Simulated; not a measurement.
# Pt4Si4, a composed functional: a self-consistent calculation at fixed positions

Program: an electronic-structure code (development build), plane waves with its own PAW datasets. The cell matches entry 9008940 of the Crystallography Open Database, at 1.045 times its volume per atom.

## Input

Lengths are in Å, energies in eV and positions fractional. Keys for the starting density, mixing and convergence are left out.

```yaml
crystal:
  lattice:
    - [6.01914, 0.0, 0.0]
    - [0.0, 5.677189, 0.0]
    - [0.0, 0.0, 3.655927]
  atoms:
    - { symbol: Pt, position: [0.195, 0.01, 0.25] }
    - { symbol: Pt, position: [0.805, 0.99, 0.75] }
    - { symbol: Pt, position: [0.695, 0.49, 0.75] }
    - { symbol: Pt, position: [0.305, 0.51, 0.25] }
    - { symbol: Si, position: [0.59, 0.195, 0.25] }
    - { symbol: Si, position: [0.41, 0.805, 0.75] }
    - { symbol: Si, position: [0.09, 0.305, 0.75] }
    - { symbol: Si, position: [0.91, 0.695, 0.25] }
kpoints:
  mp_grid: { grid: [2, 2, 3], shift: [0, 0, 0] }
magnetization:
  spin_polarized: false
scf:
  occupations: { method: fermi_dirac }
hamiltonian:
  pseudopotentials: { kind: paw }
  xc:
    exchange: hjs_pbesol
    correlation: pbesol
    exx: { coeff: 0.26, omega: 0.229 }
basis:
  ecutwfc: 420
```

## Result

The hybrid ran on the mesh above. Its free energy and density were then corrected to a 3×3×5 mesh, by adding the change that a PBEsol run showed between the two meshes.

- Free energy: -52204.9562 eV per cell, -6525.6195 eV per atom (its zero depends on the PAW datasets)
- Valence electrons: 88
- k-points at the start of the run: 8
- Spin: not polarised

Electrons near each atom are the smooth valence density's integral over a sphere (radii in Å: Pt 1.40, Si 1.40). The spheres may overlap, only waves up to 11 Å⁻¹ are summed, and the values aren't ionic charges.

| Atom | Electrons |
|---|---|
| Pt 1 | 17.25 |
| Pt 2 | 17.25 |
| Pt 3 | 17.25 |
| Pt 4 | 17.25 |
| Si 5 | 3.52 |
| Si 6 | 3.52 |
| Si 7 | 3.52 |
| Si 8 | 3.52 |

Long-wave Fourier components of the smooth valence density, as its integral over the cell times exp(-iG·r), in electrons:

| h k l | d, Å | Re | Im |
|---|---|---|---|
| 1 1 0 | 4.130 | 16.2 | 0.00 |
| 1 -1 0 | 4.130 | 16.2 | 0.00 |
| 1 0 1 | 3.125 | -39.9 | 0.00 |
| 1 0 -1 | 3.125 | 39.9 | 0.00 |
| 2 0 0 | 3.010 | -31.9 | 0.00 |
| 0 2 0 | 2.839 | 38.3 | 0.00 |
| 1 1 1 | 2.737 | 1.45 | 0.00 |
| 1 1 -1 | 2.737 | -1.45 | 0.00 |
| 1 -1 1 | 2.737 | -1.45 | 0.00 |
| 1 -1 -1 | 2.737 | 1.45 | 0.00 |
| 2 1 0 | 2.659 | -3.71 | 0.00 |
| 2 -1 0 | 2.659 | 3.71 | 0.00 |
| 1 2 0 | 2.567 | -3.56 | 0.00 |
| 1 -2 0 | 2.567 | 3.56 | 0.00 |

This state isn't known to be the ground state.
